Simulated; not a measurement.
# Se2Au3CsZn, r2SCAN: a self-consistent calculation at fixed positions

Program: an electronic-structure code (development build), plane waves with its own PAW datasets. The cell is a crystal's, with a point defect. It was generated, and needn't be a real material.

## Input

Lengths are in Å, energies in eV and positions fractional. Keys for the starting density, mixing and convergence are left out.

```yaml
crystal:
  lattice:
    - [6.813989, -0.033827, 0.332064]
    - [-3.43629, 5.568885, -0.166009]
    - [0.275178, 2.2e-05, 5.256389]
  atoms:
    - { symbol: Se, position: [0.675259, 0.379445, 0.284142] }
    - { symbol: Se, position: [0.35451, 0.663836, 0.684255] }
    - { symbol: Au, position: [0.530407, 0.038341, 0.988025] }
    - { symbol: Au, position: [0.012078, 0.510025, 0.999677] }
    - { symbol: Au, position: [0.491894, 0.483336, 0.031946] }
    - { symbol: Cs, position: [0.99068, 0.950424, 0.4852] }
    - { symbol: Zn, position: [0.668857, 0.245021, 0.685687] }
kpoints:
  mp_grid: { grid: [3, 3, 4], shift: [0.5, 0.5, 0.0] }
magnetization:
  spin_polarized: false
scf:
  occupations: { method: fermi_dirac }
  lower_state_search: "off"
hamiltonian:
  pseudopotentials: { kind: paw }
  xc: r2scan
basis:
  ecutwfc: 500
```

## Result

- Free energy: -59456.6986 eV per cell, -8493.8141 eV per atom (its zero depends on the PAW datasets)
- Energy extrapolated to zero smearing: -59456.6619 eV per cell
- Valence electrons: 110
- k-points at the start of the run: 19
- Spin: not polarised

Electrons near each atom are the smooth valence density's integral over a sphere (radii in Å: Se 1.40, Au 1.40, Cs 1.40, Zn 1.40). The spheres may overlap, only waves up to 11 Å⁻¹ are summed, and the values aren't ionic charges.

| Atom | Electrons |
|---|---|
| Se 1 | 15.60 |
| Se 2 | 15.00 |
| Au 3 | 18.30 |
| Au 4 | 17.94 |
| Au 5 | 17.93 |
| Cs 6 | 6.68 |
| Zn 7 | 12.41 |

Long-wave Fourier components of the smooth valence density, as its integral over the cell times exp(-iG·r), in electrons:

| h k l | d, Å | Re | Im |
|---|---|---|---|
| 1 -1 0 | 5.817 | -29.1 | -8.38 |
| 1 0 0 | 5.765 | -30.2 | 12.1 |
| 0 1 0 | 5.552 | -28.0 | -10.8 |
| 0 0 1 | 5.237 | 29.1 | 6.35 |
| 1 -1 1 | 4.070 | -32.2 | -13.7 |
| 1 0 1 | 4.054 | -0.21 | -5.48 |
| 0 1 1 | 3.811 | -22.9 | 2.64 |
| 0 1 -1 | 3.808 | -4.59 | -10.6 |
| 1 -1 -1 | 3.736 | 5.88 | 12.0 |
| 1 0 -1 | 3.720 | -23.0 | 3.35 |
| 2 -1 0 | 3.393 | 20.7 | -7.45 |
| 1 -2 0 | 3.264 | 15.9 | -6.98 |
| 1 1 0 | 3.236 | 21.3 | 9.54 |
| 2 -1 1 | 2.989 | -14.7 | 11.1 |

This state isn't known to be the ground state.
